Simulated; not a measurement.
# Nb2Bi2Ba2, a composed functional: a self-consistent calculation at fixed positions

Program: an electronic-structure code (development build), plane waves with its own PAW datasets. The cell is a known structure type with other elements put in, at an estimated volume. It was generated, and needn't be a real material.

## Input

Lengths are in Å, energies in eV and positions fractional. Keys for the starting density, mixing and convergence are left out.

```yaml
crystal:
  lattice:
    - [4.81554268, 0.0, 0.0]
    - [-2.40777084, 4.17038619, 0.0]
    - [0.0, 0.0, 9.61681985]
  atoms:
    - { symbol: Nb, position: [0.3333, 0.6667, 0.75], spin: 1.0 }
    - { symbol: Nb, position: [0.6666, 0.3333, 0.25], spin: -1.0 }
    - { symbol: Bi, position: [0.3333, 0.6667, 0.25] }
    - { symbol: Bi, position: [0.6666, 0.3333, 0.75] }
    - { symbol: Ba, position: [0.0, 0.0, 0.0] }
    - { symbol: Ba, position: [0.0, 0.0, 0.5] }
kpoints:
  mp_grid: { grid: [3, 3, 1], shift: [0, 0, 0] }
magnetization:
  spin_polarized: true
scf:
  occupations: { method: fermi_dirac }
hamiltonian:
  pseudopotentials: { kind: paw }
  xc: { exchange: pbe, correlation: pbe, exx: { coeff: 0.106 } }
basis:
  ecutwfc: 420
```

## Result

The hybrid ran on the mesh above. Its free energy and density were then corrected to a 4×4×2 mesh, by adding the change that a PBE run showed between the two meshes.

- Free energy: -45800.2449 eV per cell, -7633.3742 eV per atom (its zero depends on the PAW datasets)
- Valence electrons: 76
- k-points at the start of the run: 5
- Spin: collinear
- Total spin moment of the cell: about 0.0 μB

Electrons near each atom are the smooth valence density's integral over a sphere (radii in Å: Nb 1.40, Bi 1.40, Ba 1.40). The spheres may overlap, only waves up to 11 Å⁻¹ are summed, and the values aren't ionic charges. The spin moments are the program's own, from other spheres that don't overlap.

| Atom | Electrons | Spin moment, μB |
|---|---|---|
| Nb 1 | 11.31 | 2.03 |
| Nb 2 | 11.31 | -2.03 |
| Bi 3 | 13.13 | 0.06 |
| Bi 4 | 13.13 | -0.06 |
| Ba 5 | 7.39 | 0.00 |
| Ba 6 | 7.39 | 0.00 |

Long-wave Fourier components of the smooth valence density, as its integral over the cell times exp(-iG·r), in electrons:

| h k l | d, Å | Re | Im |
|---|---|---|---|
| 0 0 2 | 4.808 | -30.2 | 0.00 |
| 0 1 0 | 4.170 | -8.70 | 0.00 |
| 1 0 0 | 4.170 | -8.70 | -0.01 |
| 1 -1 0 | 4.170 | -8.70 | -0.01 |
| 0 1 1 | 3.826 | 2.44 | 0.00 |
| 0 1 -1 | 3.826 | -2.44 | 0.00 |
| 1 0 1 | 3.826 | -2.44 | 0.00 |
| 1 0 -1 | 3.826 | 2.44 | 0.00 |
| 1 -1 1 | 3.826 | 2.44 | 0.00 |
| 1 -1 -1 | 3.826 | -2.44 | 0.00 |
| 0 1 2 | 3.151 | 22.9 | 0.00 |
| 0 1 -2 | 3.151 | 22.9 | 0.00 |
| 1 0 2 | 3.151 | 22.9 | 0.00 |
| 1 0 -2 | 3.151 | 22.9 | 0.00 |

This state isn't known to be the ground state.
